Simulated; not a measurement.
# Cl2H2Ca, PBE: a self-consistent calculation at fixed positions

Program: an electronic-structure code (development build), plane waves with its own PAW datasets. The cell is a crystal's, with a point defect. It was generated, and needn't be a real material.

## Input

Lengths are in Å, energies in eV and positions fractional. Keys for the starting density, mixing and convergence are left out.

```yaml
crystal:
  lattice:
    - [3.827821, -0.009005, -0.032254]
    - [-0.009005, 3.697384, 0.049885]
    - [-0.057368, 0.088727, 6.912151]
  atoms:
    - { symbol: Cl, position: [0.237992, 0.26657, 0.650112] }
    - { symbol: Cl, position: [0.759943, 0.749304, 0.350062] }
    - { symbol: H, position: [0.743012, 0.278471, 0.00612] }
    - { symbol: H, position: [0.232531, 0.70966, 0.999268] }
    - { symbol: Ca, position: [0.757828, 0.748487, 0.823829] }
kpoints:
  mp_grid: { grid: [5, 5, 3], shift: [0.0, 0.0, 0.5] }
magnetization:
  spin_polarized: false
scf:
  occupations: { method: cold, width: 0.047 }
  lower_state_search: "off"
hamiltonian:
  pseudopotentials: { kind: paw }
  xc: pbe
basis:
  ecutwfc: 420
```

## Result

- Free energy: -4008.0615 eV per cell, -801.6123 eV per atom (its zero depends on the PAW datasets)
- Energy extrapolated to zero smearing: -4008.0611 eV per cell
- Valence electrons: 26
- k-points at the start of the run: 38
- Spin: not polarised

Electrons near each atom are the smooth valence density's integral over a sphere (radii in Å: Cl 1.28, H 0.66, Ca 1.40). The spheres may overlap, only waves up to 11 Å⁻¹ are summed, and the values aren't ionic charges.

| Atom | Electrons |
|---|---|
| Cl 1 | 6.16 |
| Cl 2 | 5.95 |
| H 3 | 0.54 |
| H 4 | 0.52 |
| Ca 5 | 8.43 |

Long-wave Fourier components of the smooth valence density, as its integral over the cell times exp(-iG·r), in electrons:

| h k l | d, Å | Re | Im |
|---|---|---|---|
| 0 0 1 | 6.910 | -1.56 | 7.53 |
| 1 0 0 | 3.827 | 1.02 | 6.51 |
| 0 1 0 | 3.696 | -0.90 | 6.39 |
| 0 0 2 | 3.455 | -4.90 | 4.99 |
| 1 0 -1 | 3.372 | -1.21 | 2.41 |
| 1 0 1 | 3.325 | 0.91 | 3.03 |
| 0 1 1 | 3.296 | 0.82 | 2.25 |
| 0 1 -1 | 3.224 | -0.99 | 2.95 |
| 1 -1 0 | 2.665 | 9.57 | -0.03 |
| 1 1 0 | 2.653 | -9.59 | 0.57 |
| 1 0 -2 | 2.586 | 8.76 | -3.00 |
| 0 1 2 | 2.558 | -9.08 | -2.67 |
| 1 0 2 | 2.544 | -9.01 | -2.64 |
| 1 -1 -1 | 2.512 | -1.61 | -4.64 |

This state isn't known to be the ground state.
